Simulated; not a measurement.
# F2O2Cl2, a composed functional: a self-consistent calculation at fixed positions

Program: an electronic-structure code (development build), plane waves with its own PAW datasets. The cell is a slab in vacuum. It was generated, and needn't be a real material.

## Input

Lengths are in Å, energies in eV and positions fractional. Keys for the starting density, mixing and convergence are left out.

```yaml
crystal:
  lattice:
    - [7.237928, 0.0, 0.0]
    - [0.031109, -3.187975, 0.0]
    - [0.0, 0.0, 18.86128412]
  atoms:
    - { symbol: F, position: [0.093291, 0.508436, 0.54826431] }
    - { symbol: F, position: [0.898369, 0.010343, 0.45224425] }
    - { symbol: O, position: [0.906589, 0.023291, 0.5493414] }
    - { symbol: O, position: [0.083808, 0.505891, 0.45169011] }
    - { symbol: Cl, position: [0.294286, 0.014671, 0.54707808] }
    - { symbol: Cl, position: [0.691666, 0.504518, 0.45065861] }
kpoints:
  mp_grid: { grid: [3, 6, 1], shift: [0.5, 0.0, 0.0] }
magnetization:
  spin_polarized: false
scf:
  occupations: { method: fermi_dirac, width: 0.0845 }
  lower_state_search: "off"
hamiltonian:
  pseudopotentials: { kind: paw }
  xc: { exchange: r2scan, correlation: pbe }
efield:
  axis: 3
  dipole_correction: true
  amplitude: -0.06
basis:
  ecutwfc: 500
```

## Result

- Free energy: -4900.6637 eV per cell, -816.7773 eV per atom (its zero depends on the PAW datasets)
- Energy extrapolated to zero smearing: -4900.5132 eV per cell
- Valence electrons: 40
- k-points at the start of the run: 10
- Spin: not polarised

Electrons near each atom are the smooth valence density's integral over a sphere (radii in Å: F 0.96, O 0.95, Cl 1.28). The spheres may overlap, only waves up to 11 Å⁻¹ are summed, and the values aren't ionic charges.

| Atom | Electrons |
|---|---|
| F 1 | 6.47 |
| F 2 | 6.46 |
| O 3 | 5.14 |
| O 4 | 5.14 |
| Cl 5 | 5.92 |
| Cl 6 | 5.91 |

Long-wave Fourier components of the smooth valence density, as the integral over the cell of the density times exp(-iG·r), in electrons:

| h k l | d, Å | Re | Im |
|---|---|---|---|
| 0 0 1 | 18.861 | -37.7 | -0.03 |
| 0 0 2 | 9.431 | 31.3 | 0.05 |
| 1 0 0 | 7.238 | 16.5 | 0.41 |
| 1 0 1 | 6.757 | -11.8 | -0.14 |
| 1 0 -1 | 6.757 | -19.5 | -0.59 |
| 0 0 3 | 6.287 | -22.0 | -0.04 |
| 1 0 2 | 5.742 | 6.27 | -0.16 |
| 1 0 -2 | 5.742 | 20.2 | 0.64 |
| 1 0 3 | 4.746 | -0.73 | 0.42 |
| 1 0 -3 | 4.746 | -18.5 | -0.55 |
| 0 0 4 | 4.715 | 11.5 | 0.02 |
| 1 0 4 | 3.951 | -4.16 | -0.57 |
| 1 0 -4 | 3.951 | 14.7 | 0.34 |
| 0 0 5 | 3.772 | -1.52 | -0.01 |

This state isn't known to be the ground state.
